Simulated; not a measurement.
# SmHf, PBE: a self-consistent calculation at fixed positions

Program: an electronic-structure code (development build), plane waves with its own PAW datasets. The cell is a known structure type with other elements put in, then strained and with its atoms displaced. It was generated, and needn't be a real material.

## Input

Lengths are in Å, energies in eV and positions fractional. Keys for the starting density, mixing and convergence are left out.

```yaml
crystal:
  lattice:
    - [3.748055, 0.006702, 0.025028]
    - [0.006702, 3.696446, 0.092874]
    - [0.025028, 0.092874, 3.652406]
  atoms:
    - { symbol: Sm, position: [0.483414, 0.476734, 0.496049] }
    - { symbol: Hf, position: [0.985998, 0.055525, 0.02142] }
kpoints:
  mp_grid: { grid: [5, 5, 5], shift: [0.0, 0.0, 0.5] }
magnetization:
  spin_polarized: false
scf:
  occupations: { method: fermi_dirac }
  lower_state_search: "off"
hamiltonian:
  pseudopotentials: { kind: paw }
  xc: pbe
basis:
  ecutwfc: 420
```

## Result

- Free energy: -23960.8106 eV per cell, -11980.4053 eV per atom (its zero depends on the PAW datasets)
- Energy extrapolated to zero smearing: -23960.4627 eV per cell
- Valence electrons: 42
- k-points at the start of the run: 63
- Spin: not polarised

Electrons near each atom are the smooth valence density's integral over a sphere (radii in Å: Sm 1.40, Hf 1.40). The spheres may overlap, only waves up to 11 Å⁻¹ are summed, and the values aren't ionic charges.

| Atom | Electrons |
|---|---|
| Sm 1 | 13.93 |
| Hf 2 | 23.95 |

Long-wave Fourier components of the smooth valence density, as its integral over the cell times exp(-iG·r), in electrons:

| h k l | d, Å | Re | Im |
|---|---|---|---|
| 1 0 0 | 3.748 | 9.20 | 0.64 |
| 0 1 0 | 3.693 | 8.13 | -8.23 |
| 0 0 1 | 3.649 | 9.00 | -2.87 |
| 0 1 1 | 2.664 | 21.6 | -6.09 |
| 1 1 0 | 2.635 | 22.5 | -2.20 |
| 1 0 1 | 2.632 | 23.2 | 0.23 |
| 1 -1 0 | 2.626 | 21.7 | 6.33 |
| 1 0 -1 | 2.597 | 22.5 | 4.02 |
| 0 1 -1 | 2.532 | 22.0 | -2.37 |
| 1 1 1 | 2.183 | 6.66 | -6.73 |
| 1 -1 -1 | 2.159 | 5.33 | 7.51 |
| 1 -1 1 | 2.105 | 6.71 | 3.92 |
| 1 1 -1 | 2.091 | 7.30 | -2.83 |
| 2 0 0 | 1.874 | 15.5 | 2.90 |

This state isn't known to be the ground state.
